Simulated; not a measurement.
# Fe2F6, PBEsol: a self-consistent calculation at fixed positions

Program: an electronic-structure code (development build), plane waves with its own PAW datasets. The cell is a known structure type with other elements put in, at an estimated volume. It was generated, and needn't be a real material.

## Input

Lengths are in Å, energies in eV and positions fractional. Keys for the starting density, mixing and convergence are left out.

```yaml
crystal:
  lattice:
    - [0.0, 3.94295657, 3.94295657]
    - [3.94295657, 0.0, 3.94295657]
    - [3.94295657, 3.94295657, 0.0]
  atoms:
    - { symbol: Fe, position: [0.0, 0.0, 0.0], spin: 5.0 }
    - { symbol: Fe, position: [0.5, 0.5, 0.5], spin: 5.0 }
    - { symbol: F, position: [0.75, 0.25, 0.25] }
    - { symbol: F, position: [0.25, 0.75, 0.75] }
    - { symbol: F, position: [0.25, 0.75, 0.25] }
    - { symbol: F, position: [0.75, 0.25, 0.75] }
    - { symbol: F, position: [0.25, 0.25, 0.75] }
    - { symbol: F, position: [0.75, 0.75, 0.25] }
kpoints:
  mp_grid: { grid: [4, 4, 4], shift: [0.0, 0.0, 0.0] }
magnetization:
  spin_polarized: true
scf:
  occupations: { method: fermi_dirac }
hamiltonian:
  pseudopotentials: { kind: paw }
  xc: pbesol
basis:
  ecutwfc: 420
```

## Result

- Free energy: -13700.5845 eV per cell, -1712.5731 eV per atom (its zero depends on the PAW datasets)
- Energy extrapolated to zero smearing: -13700.5843 eV per cell
- Valence electrons: 74
- k-points at the start of the run: 36 (the crystal's symmetry wasn't imposed)
- Spin: collinear
- Total spin moment of the cell: about 0.0 μB

Electrons near each atom are the smooth valence density's integral over a sphere (radii in Å: Fe 1.40, F 0.96). The spheres may overlap, only waves up to 11 Å⁻¹ are summed, and the values aren't ionic charges. The spin moments are the program's own, from other spheres that don't overlap.

| Atom | Electrons | Spin moment, μB |
|---|---|---|
| Fe 1 | 15.66 | -3.83 |
| Fe 2 | 15.66 | 3.83 |
| F 3 | 6.69 | 0.00 |
| F 4 | 6.69 | 0.00 |
| F 5 | 6.69 | 0.00 |
| F 6 | 6.69 | 0.00 |
| F 7 | 6.69 | 0.00 |
| F 8 | 6.69 | 0.00 |

Long-wave Fourier components of the smooth valence density, as its integral over the cell times exp(-iG·r), in electrons:

| h k l | d, Å | Re | Im |
|---|---|---|---|
| 0 1 1 | 3.943 | 37.1 | 0.00 |
| 1 0 1 | 3.943 | 37.1 | 0.00 |
| 1 1 0 | 3.943 | 37.1 | 0.00 |
| 0 1 -1 | 2.788 | 10.8 | 0.00 |
| 1 0 -1 | 2.788 | 10.8 | 0.00 |
| 1 1 2 | 2.788 | 10.8 | 0.00 |
| 1 2 1 | 2.788 | 10.8 | 0.00 |
| 1 -1 0 | 2.788 | 10.8 | 0.00 |
| 2 1 1 | 2.788 | 10.8 | 0.00 |
| 0 0 2 | 2.276 | -8.35 | 0.00 |
| 0 2 0 | 2.276 | -8.35 | 0.00 |
| 2 0 0 | 2.276 | -8.35 | 0.00 |
| 2 2 2 | 2.276 | -8.35 | 0.00 |
| 0 2 2 | 1.972 | 40.0 | 0.00 |

This state isn't known to be the ground state.
